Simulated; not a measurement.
# Ru5Na, a composed functional: a self-consistent calculation at fixed positions

Program: an electronic-structure code (development build), plane waves with its own PAW datasets. The cell is a known structure type with other elements put in, at an estimated volume. It was generated, and needn't be a real material.

## Input

Lengths are in Å, energies in eV and positions fractional. Keys for the starting density, mixing and convergence are left out.

```yaml
crystal:
  lattice:
    - [5.106009, 0.0, 0.0]
    - [-2.553004, 4.421934, 0.0]
    - [0.0, 0.0, 4.128705]
  atoms:
    - { symbol: Ru, position: [0.5, 0.0, 0.5] }
    - { symbol: Ru, position: [0.5, 0.5, 0.5] }
    - { symbol: Ru, position: [0.0, 0.5, 0.5] }
    - { symbol: Ru, position: [0.3333, 0.6667, 0.0] }
    - { symbol: Ru, position: [0.6666, 0.3333, 0.0] }
    - { symbol: Na, position: [0.0, 0.0, 0.0] }
kpoints:
  mp_grid: { grid: [4, 4, 4], shift: [0.0, 0.0, 0.0] }
magnetization:
  spin_polarized: false
scf:
  occupations: { method: fermi_dirac }
  lower_state_search: "off"
hamiltonian:
  pseudopotentials: { kind: paw }
  xc: { exchange: { rpbe: 0.56, b88: 0.44 }, correlation: lda }
basis:
  ecutwfc: 420
```

## Result

- Free energy: -31191.2537 eV per cell, -5198.5423 eV per atom (its zero depends on the PAW datasets)
- Energy extrapolated to zero smearing: -31191.0718 eV per cell
- Valence electrons: 89
- k-points at the start of the run: 21
- Spin: not polarised

Electrons near each atom are the smooth valence density's integral over a sphere (radii in Å: Ru 1.40, Na 1.40). The spheres may overlap, only waves up to 11 Å⁻¹ are summed, and the values aren't ionic charges.

| Atom | Electrons |
|---|---|
| Ru 1 | 15.57 |
| Ru 2 | 15.57 |
| Ru 3 | 15.57 |
| Ru 4 | 15.45 |
| Ru 5 | 15.45 |
| Na 6 | 8.47 |

Long-wave Fourier components of the smooth valence density, as its integral over the cell times exp(-iG·r), in electrons:

| h k l | d, Å | Re | Im |
|---|---|---|---|
| 0 1 0 | 4.422 | -17.4 | 0.00 |
| 1 0 0 | 4.422 | -17.4 | 0.00 |
| 1 -1 0 | 4.422 | -17.4 | 0.00 |
| 0 0 1 | 4.129 | -4.66 | 0.00 |
| 0 1 1 | 3.018 | 6.64 | 0.00 |
| 0 1 -1 | 3.018 | 6.64 | 0.00 |
| 1 0 1 | 3.018 | 6.63 | 0.00 |
| 1 0 -1 | 3.018 | 6.63 | 0.00 |
| 1 -1 1 | 3.018 | 6.63 | 0.00 |
| 1 -1 -1 | 3.018 | 6.63 | 0.00 |
| 1 1 0 | 2.553 | 14.3 | 0.01 |
| 1 -2 0 | 2.553 | 14.3 | 0.01 |
| 2 -1 0 | 2.553 | 14.3 | 0.01 |
| 0 2 0 | 2.211 | 19.3 | 0.00 |

This state isn't known to be the ground state.
